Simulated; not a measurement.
# Fe2AlB2, PBE: a self-consistent calculation at fixed positions

Program: an electronic-structure code (development build), plane waves with its own PAW datasets. The cell matches entry 4343330 of the Crystallography Open Database, at 0.975 times its volume per atom.

## Input

Lengths are in Å, energies in eV and positions fractional. Keys for the starting density, mixing and convergence are left out.

```yaml
crystal:
  lattice:
    - [2.897236, 0.0, 0.0]
    - [1.448618, -5.453501, 0.0]
    - [0.0, 0.0, -2.832384]
  atoms:
    - { symbol: Fe, position: [0.14596, 0.70808, 0.0] }
    - { symbol: Fe, position: [0.85404, 0.29192, 0.0] }
    - { symbol: Al, position: [0.5, 0.0, 0.5] }
    - { symbol: B, position: [0.7068, 0.5864, 0.5] }
    - { symbol: B, position: [0.2932, 0.4136, 0.5] }
kpoints:
  mp_grid: { grid: [6, 4, 6], shift: [0.0, 0.5, 0.0] }
magnetization:
  spin_polarized: false
scf:
  occupations: { method: fermi_dirac, width: 0.0647 }
  lower_state_search: "off"
hamiltonian:
  pseudopotentials: { kind: paw }
  xc: pbe
basis:
  ecutwfc: 420
```

## Result

- Free energy: -9812.0477 eV per cell, -1962.4095 eV per atom (its zero depends on the PAW datasets)
- Energy extrapolated to zero smearing: -9812.0118 eV per cell
- Valence electrons: 41
- k-points at the start of the run: 48
- Spin: not polarised

Electrons near each atom are the smooth valence density's integral over a sphere (radii in Å: Fe 1.40, Al 1.40, B 1.15). The spheres may overlap, only waves up to 11 Å⁻¹ are summed, and the values aren't ionic charges.

| Atom | Electrons |
|---|---|
| Fe 1 | 16.56 |
| Fe 2 | 16.56 |
| Al 3 | 2.66 |
| B 4 | 3.53 |
| B 5 | 3.53 |

Long-wave Fourier components of the smooth valence density, as its integral over the cell times exp(-iG·r), in electrons:

| h k l | d, Å | Re | Im |
|---|---|---|---|
| 0 1 0 | 5.454 | -9.64 | 0.00 |
| 0 0 1 | 2.832 | 19.3 | 0.00 |
| 1 0 0 | 2.800 | 12.3 | 0.00 |
| 1 1 0 | 2.800 | 12.3 | 0.00 |
| 0 2 0 | 2.727 | -17.3 | 0.00 |
| 0 1 1 | 2.514 | -3.73 | 0.00 |
| 0 1 -1 | 2.514 | -3.73 | 0.00 |
| 1 2 0 | 2.266 | -16.2 | 0.00 |
| 1 -1 0 | 2.266 | -16.2 | 0.00 |
| 1 0 1 | 1.991 | 10.3 | 0.00 |
| 1 0 -1 | 1.991 | 10.3 | 0.00 |
| 1 1 1 | 1.991 | 10.3 | 0.00 |
| 1 1 -1 | 1.991 | 10.3 | 0.00 |
| 0 2 1 | 1.964 | -14.5 | 0.00 |

This state isn't known to be the ground state.
